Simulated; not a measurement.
# Sr2B4Ir4, r2SCAN: a self-consistent calculation at fixed positions

Program: an electronic-structure code (development build), plane waves with its own PAW datasets. The cell is strained, with displaced atoms. It was generated, and needn't be a real material.

## Input

Lengths are in Å, energies in eV and positions fractional. Keys for the starting density, mixing and convergence are left out.

```yaml
crystal:
  lattice:
    - [0.015782, 4.747247, 3.062206]
    - [0.00051, -4.719284, 3.018575]
    - [5.385184, -0.005274, -3.025898]
  atoms:
    - { symbol: Sr, position: [0.001589, 0.032285, 0.0119] }
    - { symbol: Sr, position: [0.762884, 0.23985, 0.50624] }
    - { symbol: B, position: [0.339366, 0.709351, 0.054086] }
    - { symbol: B, position: [0.691717, 0.362394, 0.025804] }
    - { symbol: B, position: [0.41091, 0.567856, 0.470406] }
    - { symbol: B, position: [0.071188, 0.907221, 0.528235] }
    - { symbol: Ir, position: [0.326971, 0.36458, 0.729328] }
    - { symbol: Ir, position: [0.59451, 0.631453, 0.235982] }
    - { symbol: Ir, position: [0.358824, 0.88673, 0.747153] }
    - { symbol: Ir, position: [0.084382, 0.602211, 0.218645] }
kpoints:
  mp_grid: { grid: [4, 4, 4], shift: [0.0, 0.5, 0.0] }
magnetization:
  spin_polarized: false
scf:
  occupations: { method: fermi_dirac }
  lower_state_search: "off"
hamiltonian:
  pseudopotentials: { kind: paw }
  xc: r2scan
basis:
  ecutwfc: 500
```

## Result

- Free energy: -55535.6509 eV per cell, -5553.5651 eV per atom (its zero depends on the PAW datasets)
- Energy extrapolated to zero smearing: -55535.6151 eV per cell
- Valence electrons: 100
- k-points at the start of the run: 32
- Spin: not polarised

Electrons near each atom are the smooth valence density's integral over a sphere (radii in Å: Sr 1.40, B 1.15, Ir 1.40). The spheres may overlap, only waves up to 11 Å⁻¹ are summed, and the values aren't ionic charges.

| Atom | Electrons |
|---|---|
| Sr 1 | 8.13 |
| Sr 2 | 8.15 |
| B 3 | 3.47 |
| B 4 | 3.35 |
| B 5 | 3.01 |
| B 6 | 3.27 |
| Ir 7 | 16.23 |
| Ir 8 | 16.66 |
| Ir 9 | 16.34 |
| Ir 10 | 16.67 |

Long-wave Fourier components of the smooth valence density, as its integral over the cell times exp(-iG·r), in electrons:

| h k l | d, Å | Re | Im |
|---|---|---|---|
| 0 0 1 | 5.393 | 1.84 | -1.17 |
| 1 -1 0 | 4.733 | -0.73 | 4.38 |
| 1 0 0 | 4.650 | -8.65 | -16.8 |
| 1 0 -1 | 4.627 | -15.9 | 10.7 |
| 0 1 0 | 4.612 | -13.5 | 10.8 |
| 0 1 -1 | 4.602 | -17.0 | -14.2 |
| 1 -1 1 | 3.563 | 6.04 | -0.71 |
| 1 -1 -1 | 3.552 | 2.98 | -0.07 |
| 1 1 -1 | 3.040 | -0.05 | -0.42 |
| 1 0 1 | 2.954 | 21.2 | -12.8 |
| 0 1 1 | 2.942 | 15.7 | 20.9 |
| 1 0 -2 | 2.937 | 18.1 | 20.0 |
| 0 1 -2 | 2.934 | 14.1 | -20.4 |
| 2 -1 0 | 2.724 | -9.13 | 0.48 |

This state isn't known to be the ground state.
